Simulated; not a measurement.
# Be8Al4, PBE: a self-consistent calculation at fixed positions

Program: an electronic-structure code (development build), plane waves with its own PAW datasets. The cell is a slab in vacuum. It was generated, and needn't be a real material.

## Input

Lengths are in Å, energies in eV and positions fractional. Keys for the starting density, mixing and convergence are left out.

```yaml
crystal:
  lattice:
    - [3.101216, 0.0, 0.0]
    - [-0.024108, 3.651057, 0.0]
    - [0.0, 0.0, 18.820167]
  atoms:
    - { symbol: Be, position: [0.40531, 0.497137, 0.067152] }
    - { symbol: Be, position: [0.897813, 0.486476, 0.203359] }
    - { symbol: Be, position: [0.393757, 0.48861, 0.337604] }
    - { symbol: Be, position: [0.866881, 0.482423, 0.470665] }
    - { symbol: Be, position: [0.907691, 0.491727, 0.110445] }
    - { symbol: Be, position: [0.412179, 0.481148, 0.24601] }
    - { symbol: Be, position: [0.871733, 0.486005, 0.380928] }
    - { symbol: Be, position: [0.378235, 0.467694, 0.51692] }
    - { symbol: Al, position: [0.912885, 0.001449, 0.019032] }
    - { symbol: Al, position: [0.412212, 0.995175, 0.156866] }
    - { symbol: Al, position: [0.912437, 0.990445, 0.293551] }
    - { symbol: Al, position: [0.393492, 0.971971, 0.428444] }
kpoints:
  mp_grid: { grid: [6, 5, 1], shift: [0.5, 0.5, 0.0] }
magnetization:
  spin_polarized: false
scf:
  occupations: { method: fermi_dirac }
  lower_state_search: "off"
hamiltonian:
  pseudopotentials: { kind: paw }
  xc: pbe
basis:
  ecutwfc: 420
```

## Result

- Free energy: -2879.3139 eV per cell, -239.9428 eV per atom (its zero depends on the PAW datasets)
- Energy extrapolated to zero smearing: -2879.2434 eV per cell
- Valence electrons: 28
- k-points at the start of the run: 15
- Spin: not polarised

Electrons near each atom are the smooth valence density's integral over a sphere (radii in Å: Be 1.31, Al 1.40). The spheres may overlap, only waves up to 11 Å⁻¹ are summed, and the values aren't ionic charges.

| Atom | Electrons |
|---|---|
| Be 1 | 2.42 |
| Be 2 | 2.82 |
| Be 3 | 2.83 |
| Be 4 | 2.67 |
| Be 5 | 2.82 |
| Be 6 | 2.83 |
| Be 7 | 2.88 |
| Be 8 | 1.98 |
| Al 9 | 1.95 |
| Al 10 | 2.29 |
| Al 11 | 2.31 |
| Al 12 | 2.28 |

Long-wave Fourier components of the smooth valence density, as its integral over the cell times exp(-iG·r), in electrons:

| h k l | d, Å | Re | Im |
|---|---|---|---|
| 0 0 1 | 18.820 | -1.34 | -15.8 |
| 0 0 2 | 9.410 | 1.83 | -0.14 |
| 0 0 3 | 6.273 | -0.99 | -3.76 |
| 0 0 4 | 4.705 | 1.09 | -0.34 |
| 0 0 5 | 3.764 | -0.77 | -1.12 |
| 0 1 0 | 3.651 | -3.94 | -0.46 |
| 0 1 1 | 3.584 | 1.17 | 2.47 |
| 0 1 -1 | 3.584 | 1.63 | -2.25 |
| 0 1 2 | 3.404 | -0.12 | 0.20 |
| 0 1 -2 | 3.404 | 0.04 | -0.24 |
| 0 1 3 | 3.155 | 1.23 | 0.70 |
| 0 1 -3 | 3.155 | 1.04 | -0.38 |
| 0 0 6 | 3.137 | 0.39 | -0.49 |
| 1 0 0 | 3.101 | 0.06 | 0.33 |

This state isn't known to be the ground state.
